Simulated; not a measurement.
# ScIrRh2B, HSE06 with spin-orbit coupling: a self-consistent calculation at fixed positions

Program: an electronic-structure code (development build), plane waves with its own PAW datasets. The cell is a crystal's, with a point defect. It was generated, and needn't be a real material.

## Input

Lengths are in Å, energies in eV and positions fractional. Keys for the starting density, mixing and convergence are left out.

```yaml
crystal:
  lattice:
    - [4.044163, 0.102427, -0.011886]
    - [0.102427, 4.188068, 0.0494]
    - [-0.011886, 0.0494, 4.209391]
  atoms:
    - { symbol: Sc, position: [0.970955, 0.986461, 0.991776] }
    - { symbol: Ir, position: [0.029002, 0.501073, 0.496359] }
    - { symbol: Rh, position: [0.511241, 0.011206, 0.513539] }
    - { symbol: Rh, position: [0.512343, 0.502992, 0.996343] }
    - { symbol: B, position: [0.534862, 0.439122, 0.508059] }
kpoints:
  mp_grid: { grid: [3, 3, 3], shift: [0, 0, 0] }
magnetization:
  noncollinear: true
  spin_orbit: true
scf:
  occupations: { method: gaussian, width: 0.0162 }
hamiltonian:
  pseudopotentials: { kind: paw_fr }
  xc: hse06
basis:
  ecutwfc: 420
```

## Result

The hybrid ran on the mesh above. Its free energy and density were then corrected to a 5×4×4 mesh, by adding the change that a PBE run showed between the two meshes.

- Free energy: -27050.1932 eV per cell, -5410.0386 eV per atom (its zero depends on the PAW datasets)
- Valence electrons: 65
- k-points at the start of the run: 14
- Spin: spinor wavefunctions, with every site's spin moment under 0.01 μB

Electrons near each atom are the smooth valence density's integral over a sphere (radii in Å: Sc 1.40, Ir 1.40, Rh 1.40, B 1.15). The spheres may overlap, only waves up to 11 Å⁻¹ are summed, and the values aren't ionic charges.

| Atom | Electrons |
|---|---|
| Sc 1 | 9.46 |
| Ir 2 | 16.22 |
| Rh 3 | 16.64 |
| Rh 4 | 16.48 |
| B 5 | 3.91 |

Long-wave Fourier components of the smooth valence density, as its integral over the cell times exp(-iG·r), in electrons:

| h k l | d, Å | Re | Im |
|---|---|---|---|
| 0 0 1 | 4.208 | -6.83 | 1.67 |
| 0 1 0 | 4.183 | -6.78 | -0.69 |
| 1 0 0 | 4.040 | -7.94 | 1.51 |
| 0 1 1 | 3.003 | -3.99 | 3.14 |
| 1 1 0 | 2.981 | -2.40 | 4.27 |
| 0 1 -1 | 2.932 | -4.11 | 0.82 |
| 1 0 -1 | 2.924 | -2.15 | 3.77 |
| 1 0 1 | 2.905 | -2.53 | 1.55 |
| 1 -1 0 | 2.836 | -2.42 | 0.86 |
| 1 1 1 | 2.447 | 28.8 | -2.43 |
| 1 1 -1 | 2.419 | 28.7 | -2.30 |
| 1 -1 -1 | 2.375 | 28.3 | -0.72 |
| 1 -1 1 | 2.330 | 27.7 | -0.83 |
| 0 0 2 | 2.104 | 25.3 | -0.22 |

This state isn't known to be the ground state.
